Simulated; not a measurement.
# Co2Pd4F10, a composed functional: a self-consistent calculation at fixed positions

Program: an electronic-structure code (development build), plane waves with its own PAW datasets. The cell is a known structure type with other elements put in, at an estimated volume. It was generated, and needn't be a real material.

## Input

Lengths are in Å, energies in eV and positions fractional. Keys for the starting density, mixing and convergence are left out.

```yaml
crystal:
  lattice:
    - [-2.879997, 3.493994, 4.768703]
    - [5.759995, 0.0, 0.0]
    - [2.879997, 3.493994, -4.768703]
  atoms:
    - { symbol: Co, position: [0.638, 0.388, 0.862] }
    - { symbol: Co, position: [0.362, 0.612, 0.138] }
    - { symbol: Pd, position: [0.0, 0.0, 0.0] }
    - { symbol: Pd, position: [0.5, 0.0, 0.5] }
    - { symbol: Pd, position: [0.0, 0.0, 0.5] }
    - { symbol: Pd, position: [0.0, 0.5, 0.5] }
    - { symbol: F, position: [0.333, 0.083, 0.167] }
    - { symbol: F, position: [0.667, 0.917, 0.833] }
    - { symbol: F, position: [0.046, 0.369, 0.808] }
    - { symbol: F, position: [0.692, 0.869, 0.454] }
    - { symbol: F, position: [0.954, 0.131, 0.192] }
    - { symbol: F, position: [0.308, 0.631, 0.546] }
    - { symbol: F, position: [0.954, 0.631, 0.192] }
    - { symbol: F, position: [0.308, 0.131, 0.546] }
    - { symbol: F, position: [0.046, 0.869, 0.808] }
    - { symbol: F, position: [0.692, 0.369, 0.454] }
kpoints:
  mp_grid: { grid: [3, 4, 3], shift: [0.0, 0.5, 0.0] }
magnetization:
  spin_polarized: false
scf:
  occupations: { method: gaussian, width: 0.0677 }
  lower_state_search: "off"
hamiltonian:
  pseudopotentials: { kind: paw }
  xc: { exchange: { rpw86: 0.38, b88: 0.62 }, correlation: pbe }
basis:
  ecutwfc: 420
```

## Result

- Free energy: -46374.4290 eV per cell, -2898.4018 eV per atom (its zero depends on the PAW datasets)
- Energy extrapolated to zero smearing: -46374.3660 eV per cell
- Valence electrons: 176
- k-points at the start of the run: 12
- Spin: not polarised

Electrons near each atom are the smooth valence density's integral over a sphere (radii in Å: Co 1.39, Pd 1.40, F 0.96). The spheres may overlap, only waves up to 11 Å⁻¹ are summed, and the values aren't ionic charges.

| Atom | Electrons |
|---|---|
| Co 1 | 15.76 |
| Co 2 | 15.76 |
| Pd 3 | 18.49 |
| Pd 4 | 18.49 |
| Pd 5 | 19.41 |
| Pd 6 | 19.41 |
| F 7 | 6.80 |
| F 8 | 6.80 |
| F 9 | 6.90 |
| F 10 | 6.90 |
| F 11 | 6.90 |
| F 12 | 6.90 |
| F 13 | 6.90 |
| F 14 | 6.90 |
| F 15 | 6.90 |
| F 16 | 6.90 |

Long-wave Fourier components of the smooth valence density, as its integral over the cell times exp(-iG·r), in electrons:

| h k l | d, Å | Re | Im |
|---|---|---|---|
| 0 0 1 | 5.637 | -20.5 | 0.00 |
| 1 0 0 | 5.637 | 20.5 | 0.00 |
| 0 1 0 | 4.931 | 18.2 | 0.00 |
| 1 -1 -1 | 4.931 | 18.2 | 0.00 |
| 1 0 -1 | 4.769 | 14.8 | 0.00 |
| 1 0 1 | 3.494 | -10.6 | 0.00 |
| 0 1 -1 | 3.251 | -15.9 | 0.00 |
| 1 1 0 | 3.251 | 15.9 | 0.00 |
| 1 -1 -2 | 3.251 | -16.0 | 0.00 |
| 2 -1 -1 | 3.251 | 16.0 | 0.00 |
| 1 0 -2 | 2.894 | 39.8 | 0.00 |
| 2 0 -1 | 2.894 | -39.8 | 0.00 |
| 1 -2 -1 | 2.880 | -6.64 | 0.00 |
| 0 1 2 | 2.851 | 31.8 | 0.00 |

This state isn't known to be the ground state.
